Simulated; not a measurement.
# YAu3, LDA: a self-consistent calculation at fixed positions

Program: an electronic-structure code (development build), plane waves with its own PAW datasets. The cell is a known structure type with other elements put in, at an estimated volume, with no exact symmetry. It was generated, and needn't be a real material.

## Input

Lengths are in Å, energies in eV and positions fractional. Keys for the starting density, mixing and convergence are left out.

```yaml
crystal:
  lattice:
    - [4.39425249, 0.00115271, -0.03000297]
    - [0.00115271, 4.39596328, 0.01174141]
    - [-0.03000297, 0.01174141, 4.36338721]
  atoms:
    - { symbol: "Y", position: [0.944723, 0.990626, 0.990544] }
    - { symbol: Au, position: [0.007611, 0.508343, 0.467514] }
    - { symbol: Au, position: [0.524417, 0.025642, 0.460113] }
    - { symbol: Au, position: [0.463591, 0.491423, 0.002272] }
kpoints:
  mp_grid: { grid: [4, 4, 4], shift: [0.0, 0.0, 0.0] }
magnetization:
  spin_polarized: false
scf:
  occupations: { method: tetrahedron }
  lower_state_search: "off"
hamiltonian:
  pseudopotentials: { kind: paw }
  xc: lda
basis:
  ecutwfc: 420
```

## Result

- Free energy: -42342.2914 eV per cell, -10585.5729 eV per atom (its zero depends on the PAW datasets)
- Valence electrons: 68
- k-points at the start of the run: 36
- Spin: not polarised

Electrons near each atom are the smooth valence density's integral over a sphere (radii in Å: Y 1.40, Au 1.40). The spheres may overlap, only waves up to 11 Å⁻¹ are summed, and the values aren't ionic charges.

| Atom | Electrons |
|---|---|
| Y 1 | 8.84 |
| Au 2 | 17.81 |
| Au 3 | 17.84 |
| Au 4 | 17.81 |

Long-wave Fourier components of the smooth valence density, as its integral over the cell times exp(-iG·r), in electrons:

| h k l | d, Å | Re | Im |
|---|---|---|---|
| 0 1 0 | 4.396 | -7.88 | -1.97 |
| 1 0 0 | 4.394 | -7.59 | 0.73 |
| 0 0 1 | 4.363 | -6.93 | -6.54 |
| 1 0 -1 | 3.117 | -7.14 | -3.12 |
| 1 1 0 | 3.109 | -6.91 | 10.5 |
| 1 -1 0 | 3.107 | -7.05 | 3.54 |
| 0 1 1 | 3.105 | -6.75 | 0.85 |
| 0 1 -1 | 3.088 | -5.98 | 0.94 |
| 1 0 1 | 3.075 | -6.66 | -1.19 |
| 1 -1 -1 | 2.547 | 33.1 | -1.56 |
| 1 1 -1 | 2.539 | 31.1 | -3.93 |
| 1 1 1 | 2.525 | 32.7 | 4.89 |
| 1 -1 1 | 2.515 | 32.4 | 7.49 |
| 0 2 0 | 2.198 | 27.3 | -2.15 |

This state isn't known to be the ground state.
